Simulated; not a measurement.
# Pb4O6Rb4, PBE: a self-consistent calculation at fixed positions

Program: an electronic-structure code (development build), plane waves with its own PAW datasets. The cell is a slab in vacuum. It was generated, and needn't be a real material.

## Input

Lengths are in Å, energies in eV and positions fractional. Keys for the starting density, mixing and convergence are left out.

```yaml
crystal:
  lattice:
    - [7.158686, 0.0, 0.0]
    - [-0.011834, 6.897481, 0.0]
    - [0.0, 0.0, 18.58026]
  atoms:
    - { symbol: Pb, position: [0.133615, 0.756, 0.276519] }
    - { symbol: Pb, position: [0.619377, 0.367428, 0.055555] }
    - { symbol: Pb, position: [0.880549, 0.870455, 0.056238] }
    - { symbol: Pb, position: [0.387841, 0.25872, 0.276072] }
    - { symbol: O, position: [0.395488, 0.933371, 0.298405] }
    - { symbol: O, position: [0.885542, 0.194305, 0.031472] }
    - { symbol: O, position: [0.618182, 0.687011, 0.034303] }
    - { symbol: O, position: [0.119171, 0.429796, 0.29688] }
    - { symbol: Rb, position: [0.857595, 0.163149, 0.226173] }
    - { symbol: Rb, position: [0.356447, 0.96106, 0.106914] }
    - { symbol: Rb, position: [0.149395, 0.453714, 0.107691] }
    - { symbol: Rb, position: [0.654192, 0.654012, 0.225627] }
    - { symbol: O, position: [0.009249, 0.814311, 0.166296] }
    - { symbol: O, position: [0.50477, 0.310452, 0.166047] }
kpoints:
  mp_grid: { grid: [3, 3, 1], shift: [0.0, 0.0, 0.0] }
magnetization:
  spin_polarized: false
scf:
  occupations: { method: fermi_dirac }
  lower_state_search: "off"
hamiltonian:
  pseudopotentials: { kind: paw }
  xc: pbe
basis:
  ecutwfc: 420
```

## Result

- Free energy: -64097.0913 eV per cell, -4578.3637 eV per atom (its zero depends on the PAW datasets)
- Energy extrapolated to zero smearing: -64097.0900 eV per cell
- Valence electrons: 128
- k-points at the start of the run: 5
- Spin: not polarised

Electrons near each atom are the smooth valence density's integral over a sphere (radii in Å: Pb 1.40, O 0.95, Rb 1.40). The spheres may overlap, only waves up to 11 Å⁻¹ are summed, and the values aren't ionic charges.

| Atom | Electrons |
|---|---|
| Pb 1 | 12.01 |
| Pb 2 | 12.03 |
| Pb 3 | 11.99 |
| Pb 4 | 12.02 |
| O 5 | 5.50 |
| O 6 | 5.49 |
| O 7 | 5.50 |
| O 8 | 5.50 |
| Rb 9 | 7.48 |
| Rb 10 | 7.48 |
| Rb 11 | 7.48 |
| Rb 12 | 7.48 |
| O 13 | 5.59 |
| O 14 | 5.61 |

Long-wave Fourier components of the smooth valence density, as its integral over the cell times exp(-iG·r), in electrons:

| h k l | d, Å | Re | Im |
|---|---|---|---|
| 0 0 1 | 18.580 | 51.7 | -88.8 |
| 0 0 2 | 9.290 | -21.2 | -37.0 |
| 1 0 0 | 7.159 | -1.19 | -0.16 |
| 0 1 0 | 6.897 | -0.37 | -1.00 |
| 1 0 1 | 6.680 | -12.0 | 21.7 |
| 1 0 -1 | 6.680 | 12.5 | 19.5 |
| 0 1 1 | 6.466 | -0.58 | -0.24 |
| 0 1 -1 | 6.466 | 0.50 | -0.96 |
| 0 0 3 | 6.193 | 17.1 | 0.62 |
| 1 0 2 | 5.670 | 15.7 | 26.5 |
| 1 0 -2 | 5.670 | -14.0 | 27.4 |
| 0 1 2 | 5.538 | 0.09 | -0.01 |
| 0 1 -2 | 5.538 | 0.71 | -0.03 |
| 1 -1 0 | 4.971 | 6.59 | -17.6 |

This state isn't known to be the ground state.
